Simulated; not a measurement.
# Hg2Cs4Se4, PBE0: a self-consistent calculation at fixed positions

Program: an electronic-structure code (development build), plane waves with its own PAW datasets. The cell is strained, with displaced atoms. It was generated, and needn't be a real material.

## Input

Lengths are in Å, energies in eV and positions fractional. Keys for the starting density, mixing and convergence are left out.

```yaml
crystal:
  lattice:
    - [8.188972, 0.024476, 0.062297]
    - [0.030891, 10.181759, -0.250221]
    - [0.035858, -0.114116, 4.671309]
  atoms:
    - { symbol: Hg, position: [0.494147, 0.490695, 0.007772] }
    - { symbol: Hg, position: [0.000418, 0.998451, 0.004807] }
    - { symbol: Cs, position: [0.398544, 0.828445, 0.496032] }
    - { symbol: Cs, position: [0.602293, 0.164084, 0.474386] }
    - { symbol: Cs, position: [0.889975, 0.664361, 0.511823] }
    - { symbol: Cs, position: [0.095581, 0.329111, 0.476881] }
    - { symbol: Se, position: [0.228409, 0.598036, 0.975977] }
    - { symbol: Se, position: [0.762519, 0.410413, 0.014374] }
    - { symbol: Se, position: [0.741297, 0.911428, 0.000687] }
    - { symbol: Se, position: [0.266449, 0.095674, 0.984436] }
kpoints:
  mp_grid: { grid: [1, 1, 3], shift: [0, 0, 0] }
magnetization:
  spin_polarized: false
scf:
  occupations: { method: gaussian, width: 0.0339 }
hamiltonian:
  pseudopotentials: { kind: paw }
  xc: pbe0
basis:
  ecutwfc: 420
```

## Result

The hybrid ran on the mesh above. Its free energy and density were then corrected to a 3×2×4 mesh, by adding the change that a PBE run showed between the two meshes.

- Free energy: -72217.7344 eV per cell, -7221.7734 eV per atom (its zero depends on the PAW datasets)
- Valence electrons: 140
- k-points at the start of the run: 2
- Spin: not polarised

Electrons near each atom are the smooth valence density's integral over a sphere (radii in Å: Hg 1.40, Cs 1.40, Se 1.40). The spheres may overlap, only waves up to 11 Å⁻¹ are summed, and the values aren't ionic charges.

| Atom | Electrons |
|---|---|
| Hg 1 | 18.73 |
| Hg 2 | 18.77 |
| Cs 3 | 6.70 |
| Cs 4 | 6.71 |
| Cs 5 | 6.71 |
| Cs 6 | 6.71 |
| Se 7 | 15.05 |
| Se 8 | 15.13 |
| Se 9 | 15.18 |
| Se 10 | 15.09 |

Long-wave Fourier components of the smooth valence density, as its integral over the cell times exp(-iG·r), in electrons:

| h k l | d, Å | Re | Im |
|---|---|---|---|
| 0 1 0 | 10.172 | 0.20 | -0.80 |
| 1 0 0 | 8.188 | 0.81 | -0.02 |
| 1 1 0 | 6.399 | 20.2 | 1.90 |
| 1 -1 0 | 6.358 | 20.0 | -1.31 |
| 0 2 0 | 5.086 | 43.2 | 0.64 |
| 0 0 1 | 4.667 | 64.6 | -0.59 |
| 1 2 0 | 4.333 | -37.6 | 0.66 |
| 0 1 -1 | 4.323 | 2.94 | -1.17 |
| 1 -2 0 | 4.308 | 38.3 | 3.45 |
| 0 1 1 | 4.165 | -2.20 | -0.41 |
| 2 0 0 | 4.094 | -15.5 | 1.07 |
| 1 0 1 | 4.082 | 4.90 | 0.06 |
| 1 0 -1 | 4.028 | -3.35 | -1.40 |
| 1 -1 1 | 3.841 | 32.1 | -2.11 |

This state isn't known to be the ground state.
